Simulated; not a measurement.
# FeSnRu2, PBE: a self-consistent calculation at fixed positions

Program: an electronic-structure code (development build), plane waves with its own PAW datasets. The cell matches entry 1523355 of the Crystallography Open Database, at 0.975 times its volume per atom.

## Input

Lengths are in Å, energies in eV and positions fractional. Keys for the starting density, mixing and convergence are left out.

```yaml
crystal:
  lattice:
    - [0.0, 3.074721, 3.074721]
    - [3.074721, 0.0, 3.074721]
    - [3.074721, 3.074721, 0.0]
  atoms:
    - { symbol: Fe, position: [0.0, 0.0, 0.0] }
    - { symbol: Sn, position: [0.5, 0.5, 0.5] }
    - { symbol: Ru, position: [0.25, 0.25, 0.25] }
    - { symbol: Ru, position: [0.75, 0.75, 0.75] }
kpoints:
  mp_grid: { grid: [5, 5, 5], shift: [0.0, 0.0, 0.0] }
magnetization:
  spin_polarized: false
scf:
  occupations: { method: fermi_dirac }
  lower_state_search: "off"
hamiltonian:
  pseudopotentials: { kind: paw }
  xc: pbe
basis:
  ecutwfc: 420
```

## Result

- Free energy: -22261.0956 eV per cell, -5565.2739 eV per atom (its zero depends on the PAW datasets)
- Energy extrapolated to zero smearing: -22260.9685 eV per cell
- Valence electrons: 62
- k-points at the start of the run: 10
- Spin: not polarised

Electrons near each atom are the smooth valence density's integral over a sphere (radii in Å: Fe 1.40, Sn 1.40, Ru 1.40). The spheres may overlap, only waves up to 11 Å⁻¹ are summed, and the values aren't ionic charges.

| Atom | Electrons |
|---|---|
| Fe 1 | 15.76 |
| Sn 2 | 12.69 |
| Ru 3 | 15.28 |
| Ru 4 | 15.28 |

Long-wave Fourier components of the smooth valence density, as its integral over the cell times exp(-iG·r), in electrons:

| h k l | d, Å | Re | Im |
|---|---|---|---|
| 0 0 1 | 3.550 | 3.19 | 0.00 |
| 0 1 0 | 3.550 | 3.19 | 0.00 |
| 1 0 0 | 3.550 | 3.19 | 0.00 |
| 1 1 1 | 3.550 | 3.19 | 0.00 |
| 0 1 1 | 3.075 | 0.18 | 0.00 |
| 1 0 1 | 3.075 | 0.18 | 0.00 |
| 1 1 0 | 3.075 | 0.18 | 0.00 |
| 0 1 -1 | 2.174 | 28.0 | 0.00 |
| 1 0 -1 | 2.174 | 28.0 | 0.00 |
| 1 1 2 | 2.174 | 28.0 | 0.00 |
| 1 2 1 | 2.174 | 28.0 | 0.00 |
| 1 -1 0 | 2.174 | 28.0 | 0.00 |
| 2 1 1 | 2.174 | 28.0 | 0.00 |
| 0 1 2 | 1.854 | 3.06 | 0.00 |

This state isn't known to be the ground state.
